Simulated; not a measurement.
# NSi, r2SCAN: a self-consistent calculation at fixed positions

Program: an electronic-structure code (development build), plane waves with its own PAW datasets. The cell is a known structure type with other elements put in, at an estimated volume. It was generated, and needn't be a real material.

## Input

Lengths are in Å, energies in eV and positions fractional. Keys for the starting density, mixing and convergence are left out.

```yaml
crystal:
  lattice:
    - [0.0, 2.249541, 2.249541]
    - [2.249541, 0.0, 2.249541]
    - [2.249541, 2.249541, 0.0]
  atoms:
    - { symbol: "N", position: [0.0, 0.0, 0.0] }
    - { symbol: Si, position: [0.5, 0.5, 0.5] }
kpoints:
  mp_grid: { grid: [7, 7, 7], shift: [0.0, 0.0, 0.0] }
magnetization:
  spin_polarized: false
scf:
  occupations: { method: cold, width: 0.0153 }
  lower_state_search: "off"
hamiltonian:
  pseudopotentials: { kind: paw }
  xc: r2scan
basis:
  ecutwfc: 500
```

## Result

- Free energy: -1022.4147 eV per cell, -511.2074 eV per atom (its zero depends on the PAW datasets)
- Energy extrapolated to zero smearing: -1022.4147 eV per cell
- Valence electrons: 9
- k-points at the start of the run: 20
- Spin: not polarised

Electrons near each atom are the smooth valence density's integral over a sphere (radii in Å: N 1.02, Si 1.40). The spheres may overlap, only waves up to 11 Å⁻¹ are summed, and the values aren't ionic charges.

| Atom | Electrons |
|---|---|
| N 1 | 4.75 |
| Si 2 | 3.18 |

Long-wave Fourier components of the smooth valence density, as its integral over the cell times exp(-iG·r), in electrons:

| h k l | d, Å | Re | Im |
|---|---|---|---|
| 0 0 1 | 2.598 | 2.40 | 0.00 |
| 0 1 0 | 2.598 | 2.40 | 0.00 |
| 1 0 0 | 2.598 | 2.40 | 0.00 |
| 1 1 1 | 2.598 | 2.40 | 0.00 |
| 0 1 1 | 2.249 | 2.72 | 0.00 |
| 1 0 1 | 2.249 | 2.72 | 0.00 |
| 1 1 0 | 2.249 | 2.72 | 0.00 |
| 1 2 1 | 1.591 | 0.99 | 0.00 |
| 2 1 1 | 1.591 | 0.99 | 0.00 |
| 0 1 -1 | 1.591 | 0.99 | 0.00 |
| 1 0 -1 | 1.591 | 0.99 | 0.00 |
| 1 1 2 | 1.591 | 0.99 | 0.00 |
| 1 -1 0 | 1.591 | 0.99 | 0.00 |
| 0 1 2 | 1.357 | 0.82 | 0.00 |

This state isn't known to be the ground state.
